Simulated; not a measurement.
# Bi2YIO4, PBE: a self-consistent calculation at fixed positions

Program: an electronic-structure code (development build), plane waves with its own PAW datasets. The cell is strained, with displaced atoms. It was generated, and needn't be a real material.

## Input

Lengths are in Å, energies in eV and positions fractional. Keys for the starting density, mixing and convergence are left out.

```yaml
crystal:
  lattice:
    - [3.846035, 0.003229, -0.001026]
    - [0.003229, 3.836005, 0.005487]
    - [-0.002514, 0.013448, 9.420772]
  atoms:
    - { symbol: Bi, position: [0.504928, 0.476285, 0.741475] }
    - { symbol: Bi, position: [0.480551, 0.490906, 0.252347] }
    - { symbol: "Y", position: [0.002373, 0.005173, 0.007646] }
    - { symbol: I, position: [0.981238, 0.033588, 0.495341] }
    - { symbol: O, position: [0.498362, 0.98538, 0.850281] }
    - { symbol: O, position: [0.025774, 0.521143, 0.855899] }
    - { symbol: O, position: [0.547182, 0.004081, 0.145116] }
    - { symbol: O, position: [0.026057, 0.518429, 0.140937] }
kpoints:
  mp_grid: { grid: [5, 5, 2], shift: [0.5, 0.5, 0.0] }
magnetization:
  spin_polarized: true
scf:
  occupations: { method: fermi_dirac, width: 0.0116 }
hamiltonian:
  pseudopotentials: { kind: paw }
  xc: pbe
basis:
  ecutwfc: 420
```

## Result

- Free energy: -38428.9511 eV per cell, -4803.6189 eV per atom (its zero depends on the PAW datasets)
- Energy extrapolated to zero smearing: -38428.9511 eV per cell
- Valence electrons: 82
- k-points at the start of the run: 26
- Spin: collinear, with every site's spin moment under 0.01 μB

Electrons near each atom are the smooth valence density's integral over a sphere (radii in Å: Bi 1.40, Y 1.40, I 1.40, O 0.95). The spheres may overlap, only waves up to 11 Å⁻¹ are summed, and the values aren't ionic charges.

| Atom | Electrons |
|---|---|
| Bi 1 | 12.85 |
| Bi 2 | 12.91 |
| Y 3 | 9.03 |
| I 4 | 15.14 |
| O 5 | 5.73 |
| O 6 | 5.72 |
| O 7 | 5.77 |
| O 8 | 5.79 |

Long-wave Fourier components of the smooth valence density, as the integral over the cell of the density times exp(-iG·r), in electrons:

| h k l | d, Å | Re | Im |
|---|---|---|---|
| 0 0 1 | 9.421 | 7.36 | -0.75 |
| 0 0 2 | 4.710 | -6.22 | -0.88 |
| 1 0 0 | 3.846 | -0.44 | 0.26 |
| 0 1 0 | 3.836 | -0.62 | -3.14 |
| 1 0 -1 | 3.561 | -4.00 | -0.75 |
| 1 0 1 | 3.560 | -4.30 | -2.52 |
| 0 1 1 | 3.556 | -4.27 | 2.75 |
| 0 1 -1 | 3.549 | -4.69 | 3.77 |
| 0 0 3 | 3.140 | -20.3 | -2.25 |
| 1 0 -2 | 2.980 | 29.9 | 1.20 |
| 0 1 2 | 2.979 | 29.4 | -0.40 |
| 1 0 2 | 2.978 | 32.5 | 2.29 |
| 0 1 -2 | 2.970 | 30.5 | -1.69 |
| 1 1 0 | 2.718 | 11.4 | 4.31 |

This state isn't known to be the ground state.
